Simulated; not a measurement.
# Sr2H2Br6Ca2, r2SCAN: a self-consistent calculation at fixed positions

Program: an electronic-structure code (development build), plane waves with its own PAW datasets. The cell is a stack of two films. It was generated, and needn't be a real material.

## Input

Lengths are in Å, energies in eV and positions fractional. Keys for the starting density, mixing and convergence are left out.

```yaml
crystal:
  lattice:
    - [6.904135, -0.017785, 0.037335]
    - [0.011019, -4.306982, 0.013282]
    - [0.061861, -0.03552, 11.434004]
  atoms:
    - { symbol: Sr, position: [0.53004, 0.299499, 0.283738] }
    - { symbol: Sr, position: [0.204727, 0.768322, 0.117196] }
    - { symbol: H, position: [0.344478, 0.776971, 0.292985] }
    - { symbol: H, position: [0.34447, 0.295658, 0.090382] }
    - { symbol: Br, position: [0.016802, 0.255925, 0.283631] }
    - { symbol: Br, position: [0.662502, 0.753593, 0.102969] }
    - { symbol: Br, position: [0.707036, 0.549552, 0.574387] }
    - { symbol: Br, position: [0.137786, 0.557508, 0.756557] }
    - { symbol: Br, position: [0.17994, 0.982047, 0.485724] }
    - { symbol: Br, position: [0.637966, 0.053128, 0.860195] }
    - { symbol: Ca, position: [0.394176, 0.543713, 0.954856] }
    - { symbol: Ca, position: [0.910268, 0.045296, 0.630735] }
kpoints:
  mp_grid: { grid: [3, 4, 2], shift: [0.0, 0.5, 0.0] }
magnetization:
  spin_polarized: false
scf:
  occupations: { method: fermi_dirac, width: 0.0932 }
  lower_state_search: "off"
hamiltonian:
  pseudopotentials: { kind: paw }
  xc: r2scan
basis:
  ecutwfc: 500
```

## Result

- Free energy: -27558.4987 eV per cell, -2296.5416 eV per atom (its zero depends on the PAW datasets)
- Energy extrapolated to zero smearing: -27558.4982 eV per cell
- Valence electrons: 84
- k-points at the start of the run: 12
- Spin: not polarised

Electrons near each atom are the smooth valence density's integral over a sphere (radii in Å: Sr 1.40, H 0.66, Br 1.40, Ca 1.40). The spheres may overlap, only waves up to 11 Å⁻¹ are summed, and the values aren't ionic charges.

| Atom | Electrons |
|---|---|
| Sr 1 | 7.96 |
| Sr 2 | 8.14 |
| H 3 | 0.66 |
| H 4 | 0.73 |
| Br 5 | 6.12 |
| Br 6 | 6.21 |
| Br 7 | 6.19 |
| Br 8 | 6.10 |
| Br 9 | 6.21 |
| Br 10 | 6.13 |
| Ca 11 | 8.66 |
| Ca 12 | 8.58 |

Long-wave Fourier components of the smooth valence density, as its integral over the cell times exp(-iG·r), in electrons:

| h k l | d, Å | Re | Im |
|---|---|---|---|
| 0 0 1 | 11.433 | 3.78 | -3.52 |
| 1 0 0 | 6.904 | -2.56 | -3.97 |
| 1 0 1 | 5.938 | -21.2 | -0.86 |
| 1 0 -1 | 5.882 | -8.64 | -13.1 |
| 0 0 2 | 5.717 | -1.83 | -9.33 |
| 1 0 2 | 4.427 | -0.81 | -12.6 |
| 1 0 -2 | 4.380 | -9.51 | 7.84 |
| 0 1 0 | 4.307 | -1.34 | 2.36 |
| 0 1 1 | 4.039 | -11.2 | 10.9 |
| 0 1 -1 | 4.022 | -5.41 | 8.21 |
| 0 0 3 | 3.811 | 1.80 | 9.48 |
| 1 1 0 | 3.663 | 15.8 | 4.27 |
| 1 -1 0 | 3.646 | 3.68 | 5.35 |
| 1 1 1 | 3.499 | -7.34 | 9.10 |

This state isn't known to be the ground state.
